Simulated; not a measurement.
# Ba2BiDyO6, revPBE: a self-consistent calculation at fixed positions

Program: an electronic-structure code (development build), plane waves with its own PAW datasets. The cell is strained, with displaced atoms. It was generated, and needn't be a real material.

## Input

Lengths are in Å, energies in eV and positions fractional. Keys for the starting density, mixing and convergence are left out.

```yaml
crystal:
  lattice:
    - [0.049859, 4.228308, 4.348352]
    - [4.426632, -0.076389, 4.474599]
    - [4.258115, 4.186039, 0.092129]
  atoms:
    - { symbol: Ba, position: [0.249289, 0.268454, 0.239929] }
    - { symbol: Ba, position: [0.757105, 0.740431, 0.761437] }
    - { symbol: Bi, position: [0.999269, 0.993614, 0.007139] }
    - { symbol: Dy, position: [0.495108, 0.49862, 0.505003] }
    - { symbol: O, position: [0.742081, 0.252528, 0.256108] }
    - { symbol: O, position: [0.240442, 0.753772, 0.251789] }
    - { symbol: O, position: [0.23713, 0.765198, 0.759709] }
    - { symbol: O, position: [0.754471, 0.237455, 0.757515] }
    - { symbol: O, position: [0.243354, 0.242848, 0.756716] }
    - { symbol: O, position: [0.763868, 0.757427, 0.238838] }
kpoints:
  mp_grid: { grid: [4, 4, 4], shift: [0.0, 0.5, 0.0] }
magnetization:
  spin_polarized: false
scf:
  occupations: { method: gaussian, width: 0.1813 }
  lower_state_search: "off"
hamiltonian:
  pseudopotentials: { kind: paw }
  xc: revpbe
basis:
  ecutwfc: 420
```

## Result

- Free energy: -38349.7287 eV per cell, -3834.9729 eV per atom (its zero depends on the PAW datasets)
- Energy extrapolated to zero smearing: -38349.4725 eV per cell
- Valence electrons: 91
- k-points at the start of the run: 32
- Spin: not polarised

Electrons near each atom are the smooth valence density's integral over a sphere (radii in Å: Ba 1.40, Bi 1.40, Dy 1.40, O 0.95). The spheres may overlap, only waves up to 11 Å⁻¹ are summed, and the values aren't ionic charges.

| Atom | Electrons |
|---|---|
| Ba 1 | 7.35 |
| Ba 2 | 7.35 |
| Bi 3 | 13.23 |
| Dy 4 | 18.22 |
| O 5 | 5.66 |
| O 6 | 5.70 |
| O 7 | 5.69 |
| O 8 | 5.68 |
| O 9 | 5.65 |
| O 10 | 5.68 |

Long-wave Fourier components of the smooth valence density, as its integral over the cell times exp(-iG·r), in electrons:

| h k l | d, Å | Re | Im |
|---|---|---|---|
| 0 1 0 | 5.116 | -4.69 | 0.32 |
| 1 1 1 | 4.995 | -4.00 | -0.14 |
| 1 0 0 | 4.924 | -3.37 | -0.44 |
| 0 0 1 | 4.859 | -3.27 | 0.01 |
| 1 1 0 | 4.361 | 25.4 | 2.46 |
| 0 1 1 | 4.312 | 25.4 | 1.21 |
| 1 0 1 | 4.244 | 25.3 | 0.06 |
| 1 2 1 | 3.146 | 19.3 | 1.32 |
| 1 -1 0 | 3.067 | 18.7 | -1.15 |
| 0 1 -1 | 3.052 | 18.5 | 0.57 |
| 2 1 1 | 3.031 | 18.5 | 0.27 |
| 1 0 -1 | 2.992 | 18.2 | 0.77 |
| 1 1 2 | 2.984 | 18.1 | -0.05 |
| 1 2 0 | 2.670 | -4.19 | 0.01 |

This state isn't known to be the ground state.
